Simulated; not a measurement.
# CuPr2Sb3, a composed functional: a self-consistent calculation at fixed positions

Program: an electronic-structure code (development build), plane waves with its own PAW datasets. The cell is a known structure type with other elements put in, then strained and with its atoms displaced. It was generated, and needn't be a real material.

## Input

Lengths are in Å, energies in eV and positions fractional. Keys for the starting density, mixing and convergence are left out.

```yaml
crystal:
  lattice:
    - [4.150825, 0.043448, -0.005737]
    - [0.043448, 4.093196, 0.002837]
    - [-0.012663, 0.006261, 9.139925]
  atoms:
    - { symbol: Cu, position: [0.020584, 0.00963, 0.997874] }
    - { symbol: Pr, position: [0.959715, 0.490861, 0.728984] }
    - { symbol: Pr, position: [0.468491, 0.991989, 0.282985] }
    - { symbol: Sb, position: [0.478196, 0.489091, 0.00305] }
    - { symbol: Sb, position: [0.977362, 0.580829, 0.38411] }
    - { symbol: Sb, position: [0.50443, 0.979112, 0.601579] }
kpoints:
  mp_grid: { grid: [4, 5, 2], shift: [0.5, 0.0, 0.0] }
magnetization:
  spin_polarized: false
scf:
  occupations: { method: fermi_dirac }
  lower_state_search: "off"
hamiltonian:
  pseudopotentials: { kind: paw }
  xc: { exchange: { b88: 0.13, slater: 0.87 }, correlation: pbesol }
basis:
  ecutwfc: 420
```

## Result

- Free energy: -38960.5044 eV per cell, -6493.4174 eV per atom (its zero depends on the PAW datasets)
- Energy extrapolated to zero smearing: -38960.1322 eV per cell
- Valence electrons: 90
- k-points at the start of the run: 20
- Spin: not polarised

Electrons near each atom are the smooth valence density's integral over a sphere (radii in Å: Cu 1.40, Pr 1.40, Sb 1.40). The spheres may overlap, only waves up to 11 Å⁻¹ are summed, and the values aren't ionic charges.

| Atom | Electrons |
|---|---|
| Cu 1 | 18.28 |
| Pr 2 | 10.46 |
| Pr 3 | 10.56 |
| Sb 4 | 13.09 |
| Sb 5 | 13.28 |
| Sb 6 | 13.26 |

Long-wave Fourier components of the smooth valence density, as its integral over the cell times exp(-iG·r), in electrons:

| h k l | d, Å | Re | Im |
|---|---|---|---|
| 0 0 1 | 9.140 | 6.71 | -0.86 |
| 0 0 2 | 4.570 | 16.7 | 1.70 |
| 1 0 0 | 4.150 | 4.92 | -1.30 |
| 0 1 0 | 4.093 | 6.55 | 5.06 |
| 1 0 -1 | 3.783 | 9.04 | -6.05 |
| 1 0 1 | 3.775 | 4.15 | -3.53 |
| 0 1 1 | 3.737 | 6.70 | -8.18 |
| 0 1 -1 | 3.733 | -0.06 | -5.01 |
| 1 0 -2 | 3.077 | 4.00 | -17.8 |
| 1 0 2 | 3.068 | 3.67 | 11.2 |
| 0 1 2 | 3.051 | 4.21 | -12.5 |
| 0 0 3 | 3.047 | 37.4 | 0.55 |
| 0 1 -2 | 3.047 | 11.1 | 11.0 |
| 1 1 0 | 2.945 | -4.53 | -1.71 |

This state isn't known to be the ground state.
